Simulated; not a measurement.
# F11Hf2VNa, a composed functional: a self-consistent calculation at fixed positions

Program: an electronic-structure code (development build), plane waves with its own PAW datasets. The cell is strained, with displaced atoms. It was generated, and needn't be a real material.

## Input

Lengths are in Å, energies in eV and positions fractional. Keys for the starting density, mixing and convergence are left out.

```yaml
crystal:
  lattice:
    - [4.664269, 3.441982, -0.015779]
    - [4.700901, -3.491329, 0.002974]
    - [3.51039, 0.00083, -7.121603]
  atoms:
    - { symbol: F, position: [0.272915, 0.285355, 0.870642] }
    - { symbol: F, position: [0.739969, 0.769214, 0.101507] }
    - { symbol: Hf, position: [0.519807, 0.516069, 0.76769] }
    - { symbol: Hf, position: [0.506777, 0.505055, 0.203439] }
    - { symbol: V, position: [0.951424, 0.033277, 0.498213] }
    - { symbol: F, position: [0.526023, 0.514327, 0.486176] }
    - { symbol: F, position: [0.222836, 0.768409, 0.723368] }
    - { symbol: F, position: [0.186734, 0.786818, 0.304562] }
    - { symbol: F, position: [0.791878, 0.186048, 0.319752] }
    - { symbol: F, position: [0.818161, 0.216828, 0.703778] }
    - { symbol: F, position: [0.331693, 0.647048, 0.002818] }
    - { symbol: F, position: [0.650576, 0.337795, 0.010151] }
    - { symbol: Na, position: [0.970611, 0.984611, 0.04192] }
    - { symbol: F, position: [0.241999, 0.209248, 0.375814] }
    - { symbol: F, position: [0.748722, 0.748841, 0.627824] }
kpoints:
  mp_grid: { grid: [4, 4, 3], shift: [0.5, 0.0, 0.0] }
magnetization:
  spin_polarized: false
scf:
  occupations: { method: methfessel_paxton, width: 0.1255 }
  lower_state_search: "off"
hamiltonian:
  pseudopotentials: { kind: paw }
  xc: { exchange: { rpw86: 0.7, b88: 0.3 }, correlation: pbe }
basis:
  ecutwfc: 420
```

## Result

- Free energy: -44952.9303 eV per cell, -2996.8620 eV per atom (its zero depends on the PAW datasets)
- Energy extrapolated to zero smearing: -44952.9122 eV per cell
- Valence electrons: 151
- k-points at the start of the run: 24
- Spin: not polarised

Electrons near each atom are the smooth valence density's integral over a sphere (radii in Å: F 0.96, Hf 1.40, V 1.40, Na 1.40). The spheres may overlap, only waves up to 11 Å⁻¹ are summed, and the values aren't ionic charges.

| Atom | Electrons |
|---|---|
| F 1 | 6.72 |
| F 2 | 6.72 |
| Hf 3 | 24.39 |
| Hf 4 | 24.07 |
| V 5 | 12.45 |
| F 6 | 6.71 |
| F 7 | 6.74 |
| F 8 | 6.69 |
| F 9 | 6.77 |
| F 10 | 6.73 |
| F 11 | 6.82 |
| F 12 | 6.84 |
| Na 13 | 8.50 |
| F 14 | 6.69 |
| F 15 | 6.78 |

Long-wave Fourier components of the smooth valence density, as its integral over the cell times exp(-iG·r), in electrons:

| h k l | d, Å | Re | Im |
|---|---|---|---|
| 0 0 1 | 7.117 | 4.76 | -0.89 |
| 0 1 0 | 5.377 | -32.3 | 2.47 |
| 1 0 0 | 5.315 | -32.3 | 8.65 |
| 0 1 1 | 5.018 | -17.7 | -1.98 |
| 1 0 1 | 4.995 | -16.5 | -5.88 |
| 1 1 1 | 4.621 | 7.03 | 3.01 |
| 1 1 0 | 4.197 | 75.7 | -1.82 |
| 0 1 -1 | 3.808 | -12.6 | 9.97 |
| 1 0 -1 | 3.774 | -13.0 | -0.13 |
| 1 1 2 | 3.619 | -22.1 | 1.05 |
| 0 0 2 | 3.558 | -19.1 | -6.18 |
| 1 -1 0 | 3.466 | 57.0 | 6.32 |
| 1 0 2 | 3.445 | 54.4 | 8.12 |
| 0 1 2 | 3.444 | 54.1 | 0.36 |

This state isn't known to be the ground state.
